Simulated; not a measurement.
# Cl6Ti2, LDA: a self-consistent calculation at fixed positions

Program: an electronic-structure code (development build), plane waves with its own PAW datasets. The cell matches entry 1538355 of the Crystallography Open Database, at 1.049 times its volume per atom.

## Input

Lengths are in Å, energies in eV and positions fractional. Keys for the starting density, mixing and convergence are left out.

```yaml
crystal:
  lattice:
    - [6.370957, 0.0, 0.0]
    - [-3.185479, 5.517411, 0.0]
    - [0.0, 0.0, 5.913711]
  atoms:
    - { symbol: Cl, position: [0.315, 0.0, 0.25] }
    - { symbol: Cl, position: [0.315, 0.315, 0.75] }
    - { symbol: Cl, position: [0.0, 0.315, 0.25] }
    - { symbol: Cl, position: [0.685, 0.0, 0.75] }
    - { symbol: Cl, position: [0.685, 0.685, 0.25] }
    - { symbol: Cl, position: [0.0, 0.685, 0.75] }
    - { symbol: Ti, position: [0.0, 0.0, 0.0], spin: 1, spin_axis: [1.0, 0.0, 0.0] }
    - { symbol: Ti, position: [0.0, 0.0, 0.5], spin: 1, spin_axis: [-0.5, 0.86602, 0.0] }
kpoints:
  mp_grid: { grid: [3, 3, 3], shift: [0.0, 0.0, 0.5] }
magnetization:
  noncollinear: true
  spin_orbit: false
scf:
  occupations: { method: fermi_dirac }
hamiltonian:
  pseudopotentials: { kind: paw }
  xc: lda
basis:
  ecutwfc: 420
```

## Result

- Free energy: -11177.3035 eV per cell, -1397.1629 eV per atom (its zero depends on the PAW datasets)
- Energy extrapolated to zero smearing: -11177.2015 eV per cell
- Valence electrons: 66
- k-points at the start of the run: 6
- Spin: spinor wavefunctions
- Total spin moment of the cell: about (0.0, 0.0, 0.0) μB

Electrons near each atom are the smooth valence density's integral over a sphere (radii in Å: Cl 1.28, Ti 1.40). The spheres may overlap, only waves up to 11 Å⁻¹ are summed, and the values aren't ionic charges. The spin moments are the program's own, under a smooth weight round each atom that overlaps its neighbours', so an atom can show some of a neighbour's spin and they needn't add up to the total.

| Atom | Electrons | Spin moment (x, y, z), μB |
|---|---|---|
| Cl 1 | 6.15 | 0.00, 0.00, 0.00 |
| Cl 2 | 6.15 | 0.00, 0.00, 0.00 |
| Cl 3 | 6.15 | 0.00, 0.00, 0.00 |
| Cl 4 | 6.15 | 0.00, 0.00, 0.00 |
| Cl 5 | 6.15 | 0.00, 0.00, 0.00 |
| Cl 6 | 6.15 | 0.00, 0.00, 0.00 |
| Ti 7 | 10.80 | 0.25, -0.14, 0.00 |
| Ti 8 | 10.80 | -0.24, 0.14, 0.00 |

Long-wave Fourier components of the smooth valence density, as its integral over the cell times exp(-iG·r), in electrons:

| h k l | d, Å | Re | Im |
|---|---|---|---|
| 1 0 0 | 5.517 | 22.2 | 0.00 |
| 0 1 0 | 5.517 | 22.2 | 0.00 |
| 1 -1 0 | 5.517 | 22.2 | 0.00 |
| 2 -1 0 | 3.186 | 4.09 | 0.00 |
| 1 1 0 | 3.186 | 4.09 | 0.00 |
| 1 -2 0 | 3.186 | 4.09 | 0.00 |
| 0 0 2 | 2.957 | -6.38 | 0.00 |
| 2 -1 1 | 2.804 | 16.0 | 0.00 |
| 2 -1 -1 | 2.804 | -16.0 | 0.00 |
| 1 1 1 | 2.804 | -16.0 | 0.00 |
| 1 1 -1 | 2.804 | 16.0 | 0.00 |
| 1 -2 1 | 2.804 | -16.0 | 0.00 |
| 1 -2 -1 | 2.804 | 16.0 | 0.00 |
| 2 0 0 | 2.759 | 11.0 | 0.00 |

This state isn't known to be the ground state.
